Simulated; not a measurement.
# Pb2Tl4Zr2S8, a composed functional: a self-consistent calculation at fixed positions

Program: an electronic-structure code (development build), plane waves with its own PAW datasets. The cell matches entry 4337049 of the Crystallography Open Database, at 1.010 times its volume per atom.

## Input

Lengths are in Å, energies in eV and positions fractional. Keys for the starting density, mixing and convergence are left out.

```yaml
crystal:
  lattice:
    - [0.0, 8.24239, 0.0]
    - [7.754209, -4.121195, 0.0]
    - [2.216003, 0.0, -6.401951]
  atoms:
    - { symbol: Pb, position: [0.62385, 0.0, 0.75] }
    - { symbol: Pb, position: [0.37615, 0.0, 0.25] }
    - { symbol: Tl, position: [0.62381, 0.4984, 0.76771] }
    - { symbol: Tl, position: [0.12541, 0.5016, 0.73229] }
    - { symbol: Tl, position: [0.37619, 0.5016, 0.23229] }
    - { symbol: Tl, position: [0.87459, 0.4984, 0.26771] }
    - { symbol: Zr, position: [0.1226, 0.0, 0.75] }
    - { symbol: Zr, position: [0.8774, 0.0, 0.25] }
    - { symbol: S, position: [0.2008, 0.1932, 0.9984] }
    - { symbol: S, position: [0.0076, 0.8068, 0.5016] }
    - { symbol: S, position: [0.7992, 0.8068, 0.0016] }
    - { symbol: S, position: [0.9924, 0.1932, 0.4984] }
    - { symbol: S, position: [0.4457, 0.2132, 0.5359] }
    - { symbol: S, position: [0.2325, 0.7868, 0.9641] }
    - { symbol: S, position: [0.5543, 0.7868, 0.4641] }
    - { symbol: S, position: [0.7675, 0.2132, 0.0359] }
kpoints:
  mp_grid: { grid: [3, 3, 3], shift: [0.0, 0.0, 0.5] }
magnetization:
  spin_polarized: false
scf:
  occupations: { method: fermi_dirac }
  lower_state_search: "off"
hamiltonian:
  pseudopotentials: { kind: paw }
  xc: { exchange: { rpbe: 0.85, rpw86: 0.15 }, correlation: vwn5 }
basis:
  ecutwfc: 420
```

## Result

- Free energy: -86214.1891 eV per cell, -5388.3868 eV per atom (its zero depends on the PAW datasets)
- Energy extrapolated to zero smearing: -86214.1890 eV per cell
- Valence electrons: 152
- k-points at the start of the run: 10
- Spin: not polarised

Electrons near each atom are the smooth valence density's integral over a sphere (radii in Å: Pb 1.40, Tl 1.40, Zr 1.40, S 1.32). The spheres may overlap, only waves up to 11 Å⁻¹ are summed, and the values aren't ionic charges.

| Atom | Electrons |
|---|---|
| Pb 1 | 11.89 |
| Pb 2 | 11.89 |
| Tl 3 | 11.19 |
| Tl 4 | 11.19 |
| Tl 5 | 11.19 |
| Tl 6 | 11.19 |
| Zr 7 | 9.93 |
| Zr 8 | 9.93 |
| S 9 | 5.44 |
| S 10 | 5.44 |
| S 11 | 5.44 |
| S 12 | 5.44 |
| S 13 | 5.39 |
| S 14 | 5.39 |
| S 15 | 5.39 |
| S 16 | 5.39 |

Long-wave Fourier components of the smooth valence density, as its integral over the cell times exp(-iG·r), in electrons:

| h k l | d, Å | Re | Im |
|---|---|---|---|
| 0 1 0 | 7.328 | 11.8 | 0.00 |
| 1 0 0 | 7.184 | 2.15 | 0.00 |
| 1 -1 0 | 7.184 | 2.15 | 0.00 |
| 1 0 1 | 5.213 | 0.21 | 0.00 |
| 1 -1 -1 | 5.213 | -0.21 | 0.00 |
| 1 0 -1 | 4.439 | -0.23 | 0.00 |
| 1 -1 1 | 4.439 | 0.23 | 0.00 |
| 1 1 0 | 4.202 | -1.65 | 0.00 |
| 1 -2 0 | 4.202 | -1.65 | 0.00 |
| 2 -1 0 | 4.121 | -2.34 | 0.00 |
| 1 1 1 | 4.079 | 1.07 | 0.00 |
| 1 -2 -1 | 4.079 | -1.07 | 0.00 |
| 0 2 0 | 3.664 | 41.5 | 0.00 |
| 2 0 0 | 3.592 | 0.66 | 0.00 |

This state isn't known to be the ground state.
